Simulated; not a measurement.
# NdAg2In, PBE: a self-consistent calculation at fixed positions

Program: an electronic-structure code (development build), plane waves with its own PAW datasets. The cell matches entry 1509647 of the Crystallography Open Database, at 1.030 times its volume per atom.

## Input

Lengths are in Å, energies in eV and positions fractional. Keys for the starting density, mixing and convergence are left out.

```yaml
crystal:
  lattice:
    - [0.0, 3.556284, 3.556284]
    - [3.556284, 0.0, 3.556284]
    - [3.556284, 3.556284, 0.0]
  atoms:
    - { symbol: Nd, position: [0.5, 0.5, 0.5] }
    - { symbol: Ag, position: [0.25, 0.25, 0.25] }
    - { symbol: Ag, position: [0.75, 0.75, 0.75] }
    - { symbol: In, position: [0.0, 0.0, 0.0] }
kpoints:
  mp_grid: { grid: [5, 5, 5], shift: [0.0, 0.0, 0.0] }
magnetization:
  spin_polarized: false
scf:
  occupations: { method: fermi_dirac }
  lower_state_search: "off"
hamiltonian:
  pseudopotentials: { kind: paw }
  xc: pbe
basis:
  ecutwfc: 420
```

## Result

- Free energy: -28109.6143 eV per cell, -7027.4036 eV per atom (its zero depends on the PAW datasets)
- Energy extrapolated to zero smearing: -28109.2935 eV per cell
- Valence electrons: 65
- k-points at the start of the run: 10
- Spin: not polarised

Electrons near each atom are the smooth valence density's integral over a sphere (radii in Å: Nd 1.40, Ag 1.40, In 1.40). The spheres may overlap, only waves up to 11 Å⁻¹ are summed, and the values aren't ionic charges.

| Atom | Electrons |
|---|---|
| Nd 1 | 11.54 |
| Ag 2 | 18.09 |
| Ag 3 | 18.09 |
| In 4 | 11.44 |

Long-wave Fourier components of the smooth valence density, as its integral over the cell times exp(-iG·r), in electrons:

| h k l | d, Å | Re | Im |
|---|---|---|---|
| 0 0 1 | 4.106 | 0.53 | 0.00 |
| 0 1 0 | 4.106 | 0.53 | 0.00 |
| 1 0 0 | 4.106 | 0.53 | 0.00 |
| 1 1 1 | 4.106 | 0.53 | 0.00 |
| 0 1 1 | 3.556 | -11.6 | 0.00 |
| 1 0 1 | 3.556 | -11.6 | 0.00 |
| 1 1 0 | 3.556 | -11.6 | 0.00 |
| 0 1 -1 | 2.515 | 33.1 | 0.00 |
| 1 0 -1 | 2.515 | 33.1 | 0.00 |
| 1 1 2 | 2.515 | 33.1 | 0.00 |
| 1 2 1 | 2.515 | 33.1 | 0.00 |
| 1 -1 0 | 2.515 | 33.1 | 0.00 |
| 2 1 1 | 2.515 | 33.1 | 0.00 |
| 0 1 2 | 2.144 | 1.44 | 0.00 |

This state isn't known to be the ground state.
